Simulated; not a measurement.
# Lu4Tl2, HSE06: a self-consistent calculation at fixed positions

Program: an electronic-structure code (development build), plane waves with its own PAW datasets. The cell is a known structure type with other elements put in, at an estimated volume. It was generated, and needn't be a real material.

## Input

Lengths are in Å, energies in eV and positions fractional. Keys for the starting density, mixing and convergence are left out.

```yaml
crystal:
  lattice:
    - [5.173039, 0.0, 0.0]
    - [-2.58652, 4.479985, 0.0]
    - [0.0, 0.0, 6.428191]
  atoms:
    - { symbol: Lu, position: [0.3333, 0.6667, 0.75] }
    - { symbol: Lu, position: [0.6666, 0.3333, 0.25] }
    - { symbol: Tl, position: [0.3333, 0.6667, 0.25] }
    - { symbol: Tl, position: [0.6666, 0.3333, 0.75] }
    - { symbol: Lu, position: [0.0, 0.0, 0.0] }
    - { symbol: Lu, position: [0.0, 0.0, 0.5] }
kpoints:
  mp_grid: { grid: [2, 2, 2], shift: [0, 0, 0] }
magnetization:
  spin_polarized: false
scf:
  occupations: { method: fermi_dirac }
hamiltonian:
  pseudopotentials: { kind: paw }
  xc: hse06
basis:
  ecutwfc: 420
```

## Result

The hybrid ran on the mesh above. Its free energy and density were then corrected to a 4×4×3 mesh, by adding the change that a PBE run showed between the two meshes.

- Free energy: -81825.6851 eV per cell, -13637.6142 eV per atom (its zero depends on the PAW datasets)
- Valence electrons: 126
- k-points at the start of the run: 6
- Spin: not polarised

Electrons near each atom are the smooth valence density's integral over a sphere (radii in Å: Lu 1.40, Tl 1.40). The spheres may overlap, only waves up to 11 Å⁻¹ are summed, and the values aren't ionic charges.

| Atom | Electrons |
|---|---|
| Lu 1 | 22.86 |
| Lu 2 | 22.86 |
| Tl 3 | 11.53 |
| Tl 4 | 11.53 |
| Lu 5 | 22.85 |
| Lu 6 | 22.85 |

Long-wave Fourier components of the smooth valence density, as its integral over the cell times exp(-iG·r), in electrons:

| h k l | d, Å | Re | Im |
|---|---|---|---|
| 0 1 0 | 4.480 | 11.0 | 0.00 |
| 1 -1 0 | 4.480 | 11.0 | -0.01 |
| 1 0 0 | 4.480 | 11.0 | -0.01 |
| 0 1 1 | 3.675 | -18.3 | 0.00 |
| 0 1 -1 | 3.675 | 18.3 | 0.00 |
| 1 -1 1 | 3.675 | -18.3 | -0.01 |
| 1 -1 -1 | 3.675 | 18.3 | 0.01 |
| 1 0 1 | 3.675 | 18.3 | 0.01 |
| 1 0 -1 | 3.675 | -18.3 | -0.01 |
| 0 0 2 | 3.214 | -15.1 | 0.00 |
| 0 1 2 | 2.611 | 52.8 | 0.00 |
| 0 1 -2 | 2.611 | 52.8 | 0.00 |
| 1 0 2 | 2.611 | 52.8 | 0.01 |
| 1 0 -2 | 2.611 | 52.8 | 0.01 |

This state isn't known to be the ground state.
